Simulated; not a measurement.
# Mg3Au3Gd3, PBE: a self-consistent calculation at fixed positions

Program: an electronic-structure code (development build), plane waves with its own PAW datasets. The cell is a slab in vacuum. It was generated, and needn't be a real material.

## Input

Lengths are in Å, energies in eV and positions fractional. Keys for the starting density, mixing and convergence are left out.

```yaml
crystal:
  lattice:
    - [7.522578, 0.0, 0.0]
    - [3.767986, -6.498561, 0.0]
    - [0.0, 0.0, 14.599028]
  atoms:
    - { symbol: Mg, position: [0.24406, 0.769454, 0.228258] }
    - { symbol: Mg, position: [0.97234, 0.267108, 0.20643] }
    - { symbol: Mg, position: [0.748353, 0.009602, 0.21658] }
    - { symbol: Au, position: [0.989462, 0.017468, 0.069412] }
    - { symbol: Au, position: [0.310774, 0.336315, 0.208972] }
    - { symbol: Au, position: [0.655246, 0.672085, 0.209796] }
    - { symbol: Gd, position: [0.589435, 0.409986, 0.066236] }
    - { symbol: Gd, position: [0.007548, 0.578073, 0.074717] }
    - { symbol: Gd, position: [0.403504, 0.977518, 0.073211] }
kpoints:
  mp_grid: { grid: [3, 3, 1], shift: [0.5, 0.5, 0.0] }
magnetization:
  spin_polarized: false
scf:
  occupations: { method: fermi_dirac }
  lower_state_search: "off"
hamiltonian:
  pseudopotentials: { kind: paw }
  xc: pbe
basis:
  ecutwfc: 420
```

## Result

- Free energy: -73195.5847 eV per cell, -8132.8427 eV per atom (its zero depends on the PAW datasets)
- Energy extrapolated to zero smearing: -73194.1664 eV per cell
- Valence electrons: 141
- k-points at the start of the run: 5
- Spin: not polarised

Electrons near each atom are the smooth valence density's integral over a sphere (radii in Å: Mg 1.40, Au 1.40, Gd 1.40). The spheres may overlap, only waves up to 11 Å⁻¹ are summed, and the values aren't ionic charges.

| Atom | Electrons |
|---|---|
| Mg 1 | 8.82 |
| Mg 2 | 8.97 |
| Mg 3 | 8.85 |
| Au 4 | 17.86 |
| Au 5 | 17.81 |
| Au 6 | 17.85 |
| Gd 7 | 15.81 |
| Gd 8 | 15.83 |
| Gd 9 | 15.83 |

Long-wave Fourier components of the smooth valence density, as its integral over the cell times exp(-iG·r), in electrons:

| h k l | d, Å | Re | Im |
|---|---|---|---|
| 0 0 1 | 14.599 | 79.4 | -95.3 |
| 0 0 2 | 7.300 | -14.4 | -79.3 |
| 1 1 0 | 6.514 | -0.38 | -5.57 |
| 1 0 0 | 6.508 | -0.14 | -0.31 |
| 0 1 0 | 6.499 | -2.18 | -0.83 |
| 1 1 1 | 5.948 | 1.10 | 1.44 |
| 1 1 -1 | 5.948 | 7.90 | -9.21 |
| 1 0 1 | 5.944 | 3.65 | 3.96 |
| 1 0 -1 | 5.944 | 4.96 | -2.81 |
| 0 1 1 | 5.937 | 2.81 | 2.76 |
| 0 1 -1 | 5.937 | 2.32 | -6.89 |
| 0 0 3 | 4.866 | -23.2 | -13.9 |
| 1 1 2 | 4.860 | 7.97 | 0.53 |
| 1 1 -2 | 4.860 | 16.0 | -1.57 |

This state isn't known to be the ground state.
